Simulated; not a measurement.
# TlCs2I6Mo, PBE: a self-consistent calculation at fixed positions

Program: an electronic-structure code (development build), plane waves with its own PAW datasets. The cell is a known structure type with other elements put in, at an estimated volume. It was generated, and needn't be a real material.

## Input

Lengths are in Å, energies in eV and positions fractional. Keys for the starting density, mixing and convergence are left out.

```yaml
crystal:
  lattice:
    - [0.0, 5.878887, 5.878887]
    - [5.878887, 0.0, 5.878887]
    - [5.878887, 5.878887, 0.0]
  atoms:
    - { symbol: Tl, position: [0.5, 0.5, 0.5] }
    - { symbol: Cs, position: [0.25, 0.25, 0.25] }
    - { symbol: Cs, position: [0.75, 0.75, 0.75] }
    - { symbol: I, position: [0.782, 0.218, 0.218] }
    - { symbol: I, position: [0.218, 0.782, 0.218] }
    - { symbol: I, position: [0.218, 0.782, 0.782] }
    - { symbol: I, position: [0.782, 0.218, 0.782] }
    - { symbol: I, position: [0.218, 0.218, 0.782] }
    - { symbol: I, position: [0.782, 0.782, 0.218] }
    - { symbol: Mo, position: [0.0, 0.0, 0.0] }
kpoints:
  mp_grid: { grid: [3, 3, 3], shift: [0.0, 0.0, 0.0] }
magnetization:
  spin_polarized: false
scf:
  occupations: { method: cold, width: 0.0271 }
  lower_state_search: "off"
hamiltonian:
  pseudopotentials: { kind: paw }
  xc: pbe
basis:
  ecutwfc: 420
```

## Result

- Free energy: -72824.6441 eV per cell, -7282.4644 eV per atom (its zero depends on the PAW datasets)
- Energy extrapolated to zero smearing: -72824.6430 eV per cell
- Valence electrons: 147
- k-points at the start of the run: 4
- Spin: not polarised

Electrons near each atom are the smooth valence density's integral over a sphere (radii in Å: Tl 1.40, Cs 1.40, I 1.40, Mo 1.40). The spheres may overlap, only waves up to 11 Å⁻¹ are summed, and the values aren't ionic charges.

| Atom | Electrons |
|---|---|
| Tl 1 | 11.18 |
| Cs 2 | 6.67 |
| Cs 3 | 6.67 |
| I 4 | 15.21 |
| I 5 | 15.21 |
| I 6 | 15.21 |
| I 7 | 15.21 |
| I 8 | 15.21 |
| I 9 | 15.21 |
| Mo 10 | 13.05 |

Long-wave Fourier components of the smooth valence density, as its integral over the cell times exp(-iG·r), in electrons:

| h k l | d, Å | Re | Im |
|---|---|---|---|
| 0 0 1 | 6.788 | 19.2 | 0.00 |
| 0 1 0 | 6.788 | 19.2 | 0.00 |
| 1 0 0 | 6.788 | 19.2 | 0.00 |
| 1 1 1 | 6.788 | 19.2 | 0.00 |
| 0 1 1 | 5.879 | 41.1 | 0.00 |
| 1 0 1 | 5.879 | 41.1 | 0.00 |
| 1 1 0 | 5.879 | 41.1 | 0.00 |
| 0 1 -1 | 4.157 | 7.27 | 0.00 |
| 1 0 -1 | 4.157 | 7.27 | 0.00 |
| 1 1 2 | 4.157 | 7.27 | 0.00 |
| 1 2 1 | 4.157 | 7.27 | 0.00 |
| 1 -1 0 | 4.157 | 7.27 | 0.00 |
| 2 1 1 | 4.157 | 7.27 | 0.00 |
| 0 1 2 | 3.545 | -2.93 | 0.00 |

This state isn't known to be the ground state.
